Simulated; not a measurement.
# Ti2V4O8, a composed functional: a self-consistent calculation at fixed positions

Program: an electronic-structure code (development build), plane waves with its own PAW datasets. The cell is a known structure type with other elements put in, at an estimated volume. It was generated, and needn't be a real material.

## Input

Lengths are in Å, energies in eV and positions fractional. Keys for the starting density, mixing and convergence are left out.

```yaml
crystal:
  lattice:
    - [0.0, 4.15092494, 4.15092494]
    - [4.15092494, 0.0, 4.15092494]
    - [4.15092494, 4.15092494, 0.0]
  atoms:
    - { symbol: Ti, position: [0.125, 0.125, 0.125] }
    - { symbol: Ti, position: [0.875, 0.875, 0.875] }
    - { symbol: V, position: [0.5, 0.5, 0.5] }
    - { symbol: V, position: [0.0, 0.5, 0.5] }
    - { symbol: V, position: [0.5, 0.5, 0.0] }
    - { symbol: V, position: [0.5, 0.0, 0.5] }
    - { symbol: O, position: [0.2619, 0.2619, 0.2619] }
    - { symbol: O, position: [0.2857, 0.7381, 0.7381] }
    - { symbol: O, position: [0.2619, 0.2619, 0.7143] }
    - { symbol: O, position: [0.7381, 0.2857, 0.7381] }
    - { symbol: O, position: [0.7143, 0.2619, 0.2619] }
    - { symbol: O, position: [0.7381, 0.7381, 0.7381] }
    - { symbol: O, position: [0.2619, 0.7143, 0.2619] }
    - { symbol: O, position: [0.7381, 0.7381, 0.2857] }
kpoints:
  mp_grid: { grid: [4, 4, 4], shift: [0.0, 0.0, 0.0] }
magnetization:
  spin_polarized: false
scf:
  occupations: { method: fermi_dirac, width: 0.0102 }
  lower_state_search: "off"
hamiltonian:
  pseudopotentials: { kind: paw }
  xc: { exchange: r2scan, correlation: pbe }
basis:
  ecutwfc: 500
```

## Result

- Free energy: -21236.8457 eV per cell, -1516.9175 eV per atom (its zero depends on the PAW datasets)
- Energy extrapolated to zero smearing: -21236.8387 eV per cell
- Valence electrons: 124
- k-points at the start of the run: 8
- Spin: not polarised

Electrons near each atom are the smooth valence density's integral over a sphere (radii in Å: Ti 1.40, V 1.40, O 0.95). The spheres may overlap, only waves up to 11 Å⁻¹ are summed, and the values aren't ionic charges.

| Atom | Electrons |
|---|---|
| Ti 1 | 11.45 |
| Ti 2 | 11.45 |
| V 3 | 13.19 |
| V 4 | 13.19 |
| V 5 | 13.19 |
| V 6 | 13.19 |
| O 7 | 5.87 |
| O 8 | 5.87 |
| O 9 | 5.87 |
| O 10 | 5.87 |
| O 11 | 5.87 |
| O 12 | 5.87 |
| O 13 | 5.87 |
| O 14 | 5.87 |

Long-wave Fourier components of the smooth valence density, as its integral over the cell times exp(-iG·r), in electrons:

| h k l | d, Å | Re | Im |
|---|---|---|---|
| 0 0 1 | 4.793 | -12.7 | 0.00 |
| 0 1 0 | 4.793 | -12.7 | 0.00 |
| 1 0 0 | 4.793 | -12.7 | 0.00 |
| 1 1 1 | 4.793 | 12.7 | 0.00 |
| 0 1 -1 | 2.935 | 15.0 | 0.00 |
| 1 0 -1 | 2.935 | 15.0 | 0.00 |
| 1 1 2 | 2.935 | -15.0 | 0.00 |
| 1 2 1 | 2.935 | -15.0 | 0.00 |
| 1 -1 0 | 2.935 | 15.0 | 0.00 |
| 2 1 1 | 2.935 | -15.0 | 0.00 |
| 0 1 2 | 2.503 | -22.2 | 0.00 |
| 0 2 1 | 2.503 | -22.2 | 0.00 |
| 1 0 2 | 2.503 | -22.2 | 0.00 |
| 1 1 -1 | 2.503 | 22.2 | 0.00 |

This state isn't known to be the ground state.
